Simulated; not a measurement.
# Al4I2La4, PBE: a self-consistent calculation at fixed positions

Program: an electronic-structure code (development build), plane waves with its own PAW datasets. The cell matches entry 1535086 of the Crystallography Open Database, at 1.030 times its volume per atom.

## Input

Lengths are in Å, energies in eV and positions fractional. Keys for the starting density, mixing and convergence are left out.

```yaml
crystal:
  lattice:
    - [4.414692, 0.0, 0.0]
    - [-2.207346, 3.823235, 0.0]
    - [0.0, 0.0, 17.777722]
  atoms:
    - { symbol: Al, position: [0.6667, 0.3333, 0.006] }
    - { symbol: Al, position: [0.3334, 0.6667, 0.506] }
    - { symbol: Al, position: [0.6667, 0.3333, 0.494] }
    - { symbol: Al, position: [0.3333, 0.6666, 0.994] }
    - { symbol: I, position: [0.3333, 0.6667, 0.25] }
    - { symbol: I, position: [0.6666, 0.3333, 0.75] }
    - { symbol: La, position: [0.0, 0.0, 0.11982] }
    - { symbol: La, position: [0.0, 0.0, 0.61982] }
    - { symbol: La, position: [0.0, 0.0, 0.38018] }
    - { symbol: La, position: [0.0, 0.0, 0.88018] }
kpoints:
  mp_grid: { grid: [5, 5, 1], shift: [0.0, 0.0, 0.5] }
magnetization:
  spin_polarized: false
scf:
  occupations: { method: fermi_dirac }
  lower_state_search: "off"
hamiltonian:
  pseudopotentials: { kind: paw }
  xc: pbe
basis:
  ecutwfc: 420
```

## Result

- Free energy: -42184.2539 eV per cell, -4218.4254 eV per atom (its zero depends on the PAW datasets)
- Energy extrapolated to zero smearing: -42184.1486 eV per cell
- Valence electrons: 90
- k-points at the start of the run: 13
- Spin: not polarised

Electrons near each atom are the smooth valence density's integral over a sphere (radii in Å: Al 1.40, I 1.40, La 1.40). The spheres may overlap, only waves up to 11 Å⁻¹ are summed, and the values aren't ionic charges.

| Atom | Electrons |
|---|---|
| Al 1 | 2.20 |
| Al 2 | 2.20 |
| Al 3 | 2.20 |
| Al 4 | 2.20 |
| I 5 | 15.13 |
| I 6 | 15.13 |
| La 7 | 8.19 |
| La 8 | 8.19 |
| La 9 | 8.19 |
| La 10 | 8.19 |

Long-wave Fourier components of the smooth valence density, as its integral over the cell times exp(-iG·r), in electrons:

| h k l | d, Å | Re | Im |
|---|---|---|---|
| 0 0 2 | 8.889 | -18.8 | 0.00 |
| 0 0 4 | 4.444 | 5.73 | 0.00 |
| 1 0 0 | 3.823 | 8.02 | 0.00 |
| 1 -1 0 | 3.823 | 8.02 | 0.00 |
| 0 1 0 | 3.823 | 8.03 | 0.00 |
| 1 0 1 | 3.738 | -20.4 | -0.01 |
| 1 0 -1 | 3.738 | 20.4 | 0.01 |
| 1 -1 1 | 3.738 | 20.4 | 0.01 |
| 1 -1 -1 | 3.738 | -20.4 | -0.01 |
| 0 1 1 | 3.738 | 20.4 | 0.00 |
| 0 1 -1 | 3.738 | -20.4 | 0.00 |
| 1 0 2 | 3.512 | 10.9 | 0.00 |
| 1 0 -2 | 3.512 | 10.9 | 0.00 |
| 1 -1 2 | 3.512 | 10.9 | 0.00 |

This state isn't known to be the ground state.
